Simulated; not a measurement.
# Sr2Pd4, a composed functional +U: a self-consistent calculation at fixed positions

Program: an electronic-structure code (development build), plane waves with its own PAW datasets. The cell is a known structure type with other elements put in, at an estimated volume. It was generated, and needn't be a real material.

## Input

Lengths are in Å, energies in eV and positions fractional. Keys for the starting density, mixing and convergence are left out.

```yaml
crystal:
  lattice:
    - [-2.261888, 3.604102, 3.962636]
    - [4.523776, 0.0, 0.0]
    - [2.261888, 3.604102, -3.962636]
  atoms:
    - { symbol: Sr, position: [0.8, 0.55, 0.7] }
    - { symbol: Sr, position: [0.2, 0.45, 0.3] }
    - { symbol: Pd, position: [0.22, 0.16, 0.9] }
    - { symbol: Pd, position: [0.6, 0.16, 0.28] }
    - { symbol: Pd, position: [0.78, 0.84, 0.1] }
    - { symbol: Pd, position: [0.4, 0.84, 0.72] }
kpoints:
  mp_grid: { grid: [4, 5, 4], shift: [0.0, 0.0, 0.0] }
magnetization:
  spin_polarized: false
scf:
  occupations: { method: fermi_dirac }
  lower_state_search: "off"
hamiltonian:
  pseudopotentials: { kind: paw }
  xc: { exchange: rpbe, correlation: pbe }
  hubbard:
    projectors: all-electron-ortho-atomic
    sites: [{ species: Pd, l: d, u_eff: 1.75 }]
basis:
  ecutwfc: 420
```

## Result

- Free energy: -35026.0004 eV per cell, -5837.6667 eV per atom (its zero depends on the PAW datasets)
- Energy extrapolated to zero smearing: -35025.9493 eV per cell
- Valence electrons: 92
- k-points at the start of the run: 27
- Spin: not polarised

Electrons near each atom are the smooth valence density's integral over a sphere (radii in Å: Sr 1.40, Pd 1.40). The spheres may overlap, only waves up to 11 Å⁻¹ are summed, and the values aren't ionic charges.

| Atom | Electrons |
|---|---|
| Sr 1 | 8.08 |
| Sr 2 | 8.08 |
| Pd 3 | 17.34 |
| Pd 4 | 17.34 |
| Pd 5 | 17.34 |
| Pd 6 | 17.34 |

Eigenvalues of the Hubbard occupation matrices (for one spin):

- Pd 3 4d: 0.96 0.97 0.97 0.98 0.98
- Pd 4 4d: 0.96 0.97 0.97 0.98 0.98
- Pd 5 4d: 0.96 0.97 0.97 0.98 0.98
- Pd 6 4d: 0.96 0.97 0.97 0.98 0.98

Long-wave Fourier components of the smooth valence density, as the integral over the cell of the density times exp(-iG·r), in electrons:

| h k l | d, Å | Re | Im |
|---|---|---|---|
| 0 0 1 | 5.332 | 14.8 | 0.00 |
| 1 0 0 | 5.332 | -14.8 | 0.00 |
| 1 0 -1 | 3.963 | -13.9 | 0.00 |
| 0 1 0 | 3.929 | 18.3 | 0.00 |
| 1 -1 -1 | 3.929 | 18.3 | 0.00 |
| 1 0 1 | 3.604 | 27.5 | 0.00 |
| 0 1 -1 | 2.755 | 19.4 | 0.00 |
| 1 1 0 | 2.755 | -19.4 | 0.00 |
| 1 -1 -2 | 2.755 | 19.4 | 0.00 |
| 2 -1 -1 | 2.755 | -19.4 | 0.00 |
| 0 0 2 | 2.666 | -19.6 | 0.00 |
| 2 0 0 | 2.666 | -19.6 | 0.00 |
| 0 1 2 | 2.656 | 23.9 | 0.00 |
| 1 1 1 | 2.656 | 23.9 | 0.00 |

This state isn't known to be the ground state.
